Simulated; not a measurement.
# S2CuSc, PBE: a self-consistent calculation at fixed positions

Program: an electronic-structure code (development build), plane waves with its own PAW datasets. The cell matches entry 1527295 of the Crystallography Open Database, at 1.019 times its volume per atom.

## Input

Lengths are in Å, energies in eV and positions fractional. Keys for the starting density, mixing and convergence are left out.

```yaml
crystal:
  lattice:
    - [1.878492, 3.253641, 0.0]
    - [-1.878492, 3.253641, 0.0]
    - [0.0, 0.0, 6.136685]
  atoms:
    - { symbol: S, position: [0.3333, 0.3334, 0.776] }
    - { symbol: S, position: [0.6667, 0.6666, 0.2542] }
    - { symbol: Cu, position: [0.3333, 0.3334, 0.4126] }
    - { symbol: Sc, position: [0.0, 0.0, 0.0] }
kpoints:
  mp_grid: { grid: [6, 6, 3], shift: [0.0, 0.0, 0.5] }
magnetization:
  spin_polarized: false
scf:
  occupations: { method: fermi_dirac }
  lower_state_search: "off"
hamiltonian:
  pseudopotentials: { kind: paw }
  xc: pbe
basis:
  ecutwfc: 420
```

## Result

- Free energy: -10570.2630 eV per cell, -2642.5657 eV per atom (its zero depends on the PAW datasets)
- Energy extrapolated to zero smearing: -10570.2624 eV per cell
- Valence electrons: 42
- k-points at the start of the run: 34
- Spin: not polarised

Electrons near each atom are the smooth valence density's integral over a sphere (radii in Å: S 1.32, Cu 1.40, Sc 1.40). The spheres may overlap, only waves up to 11 Å⁻¹ are summed, and the values aren't ionic charges.

| Atom | Electrons |
|---|---|
| S 1 | 5.47 |
| S 2 | 5.49 |
| Cu 3 | 18.69 |
| Sc 4 | 9.52 |

Long-wave Fourier components of the smooth valence density, as its integral over the cell times exp(-iG·r), in electrons:

| h k l | d, Å | Re | Im |
|---|---|---|---|
| 0 0 1 | 6.137 | -5.11 | -9.20 |
| 0 1 0 | 3.254 | -3.88 | -13.0 |
| 1 0 0 | 3.254 | -3.87 | -13.0 |
| 1 1 0 | 3.254 | -3.87 | 13.0 |
| 0 0 2 | 3.068 | 7.76 | 14.1 |
| 0 1 1 | 2.875 | 9.69 | 13.9 |
| 0 1 -1 | 2.875 | 14.2 | 6.38 |
| 1 0 1 | 2.875 | 9.68 | 13.9 |
| 1 0 -1 | 2.875 | 14.2 | 6.39 |
| 1 1 1 | 2.875 | 14.2 | -6.39 |
| 1 1 -1 | 2.875 | 9.68 | -13.9 |
| 0 1 2 | 2.232 | 13.0 | -10.7 |
| 0 1 -2 | 2.232 | -6.80 | 0.81 |
| 1 0 2 | 2.232 | 13.1 | -10.7 |

This state isn't known to be the ground state.
